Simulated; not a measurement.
# Se2Bi2Hf2, r2SCAN: a self-consistent calculation at fixed positions

Program: an electronic-structure code (development build), plane waves with its own PAW datasets. The cell is a known structure type with other elements put in, at an estimated volume. It was generated, and needn't be a real material.

## Input

Lengths are in Å, energies in eV and positions fractional. Keys for the starting density, mixing and convergence are left out.

```yaml
crystal:
  lattice:
    - [3.916041, 0.0, 0.0]
    - [0.0, 3.916041, 0.0]
    - [0.0, 0.0, 8.702312]
  atoms:
    - { symbol: Se, position: [0.0, 0.5, 0.618] }
    - { symbol: Se, position: [0.5, 0.0, 0.382] }
    - { symbol: Bi, position: [0.0, 0.0, 0.0] }
    - { symbol: Bi, position: [0.5, 0.5, 0.0] }
    - { symbol: Hf, position: [0.0, 0.5, 0.267] }
    - { symbol: Hf, position: [0.5, 0.0, 0.733] }
kpoints:
  mp_grid: { grid: [5, 5, 2], shift: [0.5, 0.5, 0.5] }
magnetization:
  spin_polarized: false
scf:
  occupations: { method: fermi_dirac, width: 0.0889 }
  lower_state_search: "off"
hamiltonian:
  pseudopotentials: { kind: paw }
  xc: r2scan
basis:
  ecutwfc: 500
```

## Result

- Free energy: -67245.4634 eV per cell, -11207.5772 eV per atom (its zero depends on the PAW datasets)
- Energy extrapolated to zero smearing: -67245.4151 eV per cell
- Valence electrons: 114
- k-points at the start of the run: 6
- Spin: not polarised

Electrons near each atom are the smooth valence density's integral over a sphere (radii in Å: Se 1.40, Bi 1.40, Hf 1.40). The spheres may overlap, only waves up to 11 Å⁻¹ are summed, and the values aren't ionic charges.

| Atom | Electrons |
|---|---|
| Se 1 | 15.09 |
| Se 2 | 15.09 |
| Bi 3 | 13.35 |
| Bi 4 | 13.35 |
| Hf 5 | 23.80 |
| Hf 6 | 23.80 |

Long-wave Fourier components of the smooth valence density, as its integral over the cell times exp(-iG·r), in electrons:

| h k l | d, Å | Re | Im |
|---|---|---|---|
| 0 0 1 | 8.702 | -0.18 | 0.00 |
| 0 0 2 | 4.351 | -17.1 | 0.00 |
| 0 1 1 | 3.571 | 0.00 | 21.9 |
| 0 1 -1 | 3.571 | 0.00 | -21.9 |
| 1 0 1 | 3.571 | 0.00 | -21.9 |
| 1 0 -1 | 3.571 | 0.00 | 21.9 |
| 0 1 2 | 2.911 | 0.00 | 14.3 |
| 0 1 -2 | 2.911 | 0.00 | -14.3 |
| 1 0 2 | 2.911 | 0.00 | -14.3 |
| 1 0 -2 | 2.911 | 0.00 | 14.3 |
| 0 0 3 | 2.901 | 38.6 | 0.00 |
| 1 1 0 | 2.769 | -38.9 | 0.00 |
| 1 -1 0 | 2.769 | -38.9 | 0.00 |
| 1 1 1 | 2.639 | 31.7 | 0.00 |

This state isn't known to be the ground state.
